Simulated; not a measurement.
# Cu6S6, PBE +U: a self-consistent calculation at fixed positions

Program: an electronic-structure code (development build), plane waves with its own PAW datasets. The cell matches entry 1010955 of the Crystallography Open Database, at 0.972 times its volume per atom.

## Input

Lengths are in Å, energies in eV and positions fractional. Keys for the starting density, mixing and convergence are left out.

```yaml
crystal:
  lattice:
    - [3.76431279, 0.0, 0.0]
    - [-1.88215639, 3.25999393, 0.0]
    - [0.0, 0.0, 16.24597159]
  atoms:
    - { symbol: Cu, position: [0.3333, 0.6667, 0.107] }
    - { symbol: Cu, position: [0.6666, 0.3333, 0.607] }
    - { symbol: Cu, position: [0.3333, 0.6667, 0.393] }
    - { symbol: Cu, position: [0.6667, 0.3334, 0.893] }
    - { symbol: Cu, position: [0.3333, 0.6667, 0.75] }
    - { symbol: Cu, position: [0.6666, 0.3333, 0.25] }
    - { symbol: S, position: [0.0, 0.0, 0.0625] }
    - { symbol: S, position: [0.0, 0.0, 0.5625] }
    - { symbol: S, position: [0.0, 0.0, 0.4375] }
    - { symbol: S, position: [0.0, 0.0, 0.9375] }
    - { symbol: S, position: [0.3333, 0.6667, 0.25] }
    - { symbol: S, position: [0.6666, 0.3333, 0.75] }
kpoints:
  mp_grid: { grid: [6, 6, 2], shift: [0.0, 0.0, 0.0] }
magnetization:
  spin_polarized: false
scf:
  occupations: { method: fermi_dirac }
hamiltonian:
  pseudopotentials: { kind: paw }
  xc: pbe
  hubbard:
    projectors: all-electron-ortho-atomic
    sites: [{ species: Cu, l: d, u_eff: 5.26 }]
basis:
  ecutwfc: 420
```

## Result

- Free energy: -45162.2460 eV per cell, -3763.5205 eV per atom (its zero depends on the PAW datasets)
- Energy extrapolated to zero smearing: -45162.1746 eV per cell
- Valence electrons: 150
- k-points at the start of the run: 40
- Spin: not polarised

Electrons near each atom are the smooth valence density's integral over a sphere (radii in Å: Cu 1.40, S 1.32). The spheres may overlap, only waves up to 11 Å⁻¹ are summed, and the values aren't ionic charges.

| Atom | Electrons |
|---|---|
| Cu 1 | 18.85 |
| Cu 2 | 18.85 |
| Cu 3 | 18.85 |
| Cu 4 | 18.85 |
| Cu 5 | 19.02 |
| Cu 6 | 19.02 |
| S 7 | 5.57 |
| S 8 | 5.57 |
| S 9 | 5.57 |
| S 10 | 5.57 |
| S 11 | 5.66 |
| S 12 | 5.66 |

Eigenvalues of the Hubbard occupation matrices (for one spin):

- Cu 1 3d: 0.97 0.97 0.98 0.99 0.99
- Cu 2 3d: 0.97 0.97 0.98 0.99 0.99
- Cu 3 3d: 0.97 0.97 0.98 0.99 0.99
- Cu 4 3d: 0.97 0.97 0.98 0.99 0.99
- Cu 5 3d: 0.96 0.96 0.98 0.99 0.99
- Cu 6 3d: 0.96 0.96 0.98 0.99 0.99

Long-wave Fourier components of the smooth valence density, as its integral over the cell times exp(-iG·r), in electrons:

| h k l | d, Å | Re | Im |
|---|---|---|---|
| 0 0 2 | 8.123 | -15.8 | 0.00 |
| 0 0 4 | 4.061 | -18.3 | 0.00 |
| 0 1 0 | 3.260 | -36.8 | 0.00 |
| 1 0 0 | 3.260 | -36.8 | -0.01 |
| 1 -1 0 | 3.260 | -36.8 | -0.02 |
| 0 1 1 | 3.196 | 11.4 | 0.00 |
| 0 1 -1 | 3.196 | -11.4 | 0.01 |
| 1 0 1 | 3.196 | -11.4 | 0.01 |
| 1 0 -1 | 3.196 | 11.4 | 0.00 |
| 1 -1 1 | 3.196 | 11.4 | 0.00 |
| 1 -1 -1 | 3.196 | -11.4 | 0.00 |
| 0 1 2 | 3.025 | 18.0 | -0.01 |
| 0 1 -2 | 3.025 | 18.0 | 0.01 |
| 1 0 2 | 3.025 | 18.0 | 0.01 |

This state isn't known to be the ground state.
